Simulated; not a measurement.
# Sc4Ge8Rh4, PBE: a self-consistent calculation at fixed positions

Program: an electronic-structure code (development build), plane waves with its own PAW datasets. The cell is a known structure type with other elements put in, then strained and with its atoms displaced. It was generated, and needn't be a real material.

## Input

Lengths are in Å, energies in eV and positions fractional. Keys for the starting density, mixing and convergence are left out.

```yaml
crystal:
  lattice:
    - [6.488665, -0.087442, -0.056159]
    - [-0.055937, 4.103664, 0.033552]
    - [-0.084944, 0.079332, 9.77544]
  atoms:
    - { symbol: Sc, position: [0.236573, 0.255552, 0.309761] }
    - { symbol: Sc, position: [0.274179, 0.785112, 0.819196] }
    - { symbol: Sc, position: [0.727384, 0.256103, 0.177582] }
    - { symbol: Sc, position: [0.751713, 0.751209, 0.681125] }
    - { symbol: Ge, position: [0.233794, 0.269379, 0.029397] }
    - { symbol: Ge, position: [0.264209, 0.74761, 0.529213] }
    - { symbol: Ge, position: [0.728077, 0.232593, 0.479838] }
    - { symbol: Ge, position: [0.783698, 0.731026, 0.961639] }
    - { symbol: Rh, position: [0.583135, 0.236867, 0.893825] }
    - { symbol: Rh, position: [0.917884, 0.740057, 0.397371] }
    - { symbol: Rh, position: [0.075179, 0.302644, 0.596885] }
    - { symbol: Rh, position: [0.429302, 0.726951, 0.096013] }
    - { symbol: Ge, position: [0.961146, 0.273774, 0.852248] }
    - { symbol: Ge, position: [0.538464, 0.74888, 0.332588] }
    - { symbol: Ge, position: [0.467704, 0.25539, 0.664923] }
    - { symbol: Ge, position: [0.028029, 0.765185, 0.157327] }
kpoints:
  mp_grid: { grid: [3, 5, 2], shift: [0.0, 0.5, 0.5] }
magnetization:
  spin_polarized: false
scf:
  occupations: { method: fermi_dirac }
  lower_state_search: "off"
hamiltonian:
  pseudopotentials: { kind: paw }
  xc: pbe
basis:
  ecutwfc: 420
```

## Result

- Free energy: -68525.1437 eV per cell, -4282.8215 eV per atom (its zero depends on the PAW datasets)
- Energy extrapolated to zero smearing: -68525.0713 eV per cell
- Valence electrons: 224
- k-points at the start of the run: 15
- Spin: not polarised

Electrons near each atom are the smooth valence density's integral over a sphere (radii in Å: Sc 1.40, Ge 1.40, Rh 1.40). The spheres may overlap, only waves up to 11 Å⁻¹ are summed, and the values aren't ionic charges.

| Atom | Electrons |
|---|---|
| Sc 1 | 9.59 |
| Sc 2 | 9.60 |
| Sc 3 | 9.59 |
| Sc 4 | 9.64 |
| Ge 5 | 13.32 |
| Ge 6 | 13.28 |
| Ge 7 | 13.23 |
| Ge 8 | 13.33 |
| Rh 9 | 16.58 |
| Rh 10 | 16.51 |
| Rh 11 | 16.50 |
| Rh 12 | 16.51 |
| Ge 13 | 13.29 |
| Ge 14 | 13.25 |
| Ge 15 | 13.34 |
| Ge 16 | 13.24 |

Long-wave Fourier components of the smooth valence density, as its integral over the cell times exp(-iG·r), in electrons:

| h k l | d, Å | Re | Im |
|---|---|---|---|
| 0 0 1 | 9.773 | 2.23 | 1.14 |
| 1 0 0 | 6.486 | -0.89 | 2.73 |
| 1 0 -1 | 5.447 | -9.84 | 1.35 |
| 1 0 1 | 5.362 | -12.2 | -1.48 |
| 0 0 2 | 4.887 | 18.8 | 0.17 |
| 0 1 0 | 4.102 | -7.46 | 0.57 |
| 1 0 -2 | 3.935 | 29.6 | -2.07 |
| 1 0 2 | 3.871 | -19.0 | 1.03 |
| 0 1 1 | 3.804 | 30.9 | -1.70 |
| 0 1 -1 | 3.761 | -30.3 | -0.13 |
| 1 -1 0 | 3.510 | -3.94 | 0.68 |
| 1 1 0 | 3.426 | -4.65 | 3.25 |
| 1 -1 -1 | 3.328 | 7.87 | 5.19 |
| 1 -1 1 | 3.280 | 11.0 | -9.22 |

This state isn't known to be the ground state.
